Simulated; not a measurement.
# H3MgKSb3Ti2Cu, r2SCAN: a self-consistent calculation at fixed positions

Program: an electronic-structure code (development build), plane waves with its own PAW datasets. The cell is a stack of two films. It was generated, and needn't be a real material.

## Input

Lengths are in Å, energies in eV and positions fractional. Keys for the starting density, mixing and convergence are left out.

```yaml
crystal:
  lattice:
    - [3.964781, 0.000248, 0.000263]
    - [0.000248, 3.96618, -4.0e-06]
    - [0.000859, -1.3e-05, 12.937952]
  atoms:
    - { symbol: H, position: [0.392984, 0.823406, 0.247771], spin: 0.0 }
    - { symbol: H, position: [0.336322, 0.315099, 0.072775], spin: 0.0 }
    - { symbol: H, position: [0.835831, 0.349213, 0.237176], spin: 0.0 }
    - { symbol: Mg, position: [0.367455, 0.300804, 0.230436], spin: 0.0 }
    - { symbol: K, position: [0.832477, 0.813923, 0.081713], spin: 0.0 }
    - { symbol: Sb, position: [0.630351, 0.987614, 0.485524], spin: 0.0 }
    - { symbol: Sb, position: [0.102202, 0.469978, 0.634127], spin: 0.0 }
    - { symbol: Ti, position: [0.569229, 0.985732, 0.729636], spin: 1.0 }
    - { symbol: Ti, position: [0.126834, 0.512829, 0.417053], spin: -1.0 }
    - { symbol: Sb, position: [0.116008, 0.961303, 0.889427], spin: 0.0 }
    - { symbol: Cu, position: [0.64732, 0.481336, 0.90376], spin: 1.0 }
kpoints:
  mp_grid: { grid: [5, 5, 2], shift: [0.5, 0.5, 0.0] }
magnetization:
  spin_polarized: true
scf:
  occupations: { method: fermi_dirac }
hamiltonian:
  pseudopotentials: { kind: paw }
  xc: r2scan
basis:
  ecutwfc: 500
```

## Result

- Free energy: -34653.8887 eV per cell, -3150.3535 eV per atom (its zero depends on the PAW datasets)
- Energy extrapolated to zero smearing: -34653.8227 eV per cell
- Valence electrons: 110
- k-points at the start of the run: 26
- Spin: collinear
- Total spin moment of the cell: about -1.2 μB

Electrons near each atom are the smooth valence density's integral over a sphere (radii in Å: H 0.66, Mg 1.40, K 1.40, Sb 1.40, Ti 1.40, Cu 1.40). The spheres may overlap, only waves up to 11 Å⁻¹ are summed, and the values aren't ionic charges. The spin moments are the program's own, from other spheres that don't overlap.

| Atom | Electrons | Spin moment, μB |
|---|---|---|
| H 1 | 0.65 | 0.00 |
| H 2 | 0.62 | 0.00 |
| H 3 | 0.66 | 0.00 |
| Mg 4 | 9.01 | -0.01 |
| K 5 | 7.97 | 0.00 |
| Sb 6 | 13.14 | 0.07 |
| Sb 7 | 13.10 | 0.00 |
| Ti 8 | 10.60 | 0.01 |
| Ti 9 | 10.65 | -0.88 |
| Sb 10 | 13.22 | -0.01 |
| Cu 11 | 18.35 | 0.00 |

Long-wave Fourier components of the smooth valence density, as its integral over the cell times exp(-iG·r), in electrons:

| h k l | d, Å | Re | Im |
|---|---|---|---|
| 0 0 1 | 12.938 | 0.58 | 18.9 |
| 0 0 2 | 6.469 | 9.15 | 15.6 |
| 0 0 3 | 4.313 | -10.8 | 13.7 |
| 0 1 0 | 3.966 | -5.88 | -1.51 |
| 1 0 0 | 3.965 | -5.11 | 3.49 |
| 0 1 -1 | 3.792 | 3.27 | 0.42 |
| 0 1 1 | 3.792 | -5.36 | 6.38 |
| 1 0 1 | 3.791 | -9.95 | 9.81 |
| 1 0 -1 | 3.791 | 4.27 | 9.50 |
| 0 1 -2 | 3.381 | -0.31 | 12.7 |
| 0 1 2 | 3.381 | -2.33 | 6.05 |
| 1 0 2 | 3.381 | 2.47 | 7.25 |
| 1 0 -2 | 3.380 | 10.8 | 16.6 |
| 0 0 4 | 3.235 | -12.2 | 27.5 |

This state isn't known to be the ground state.
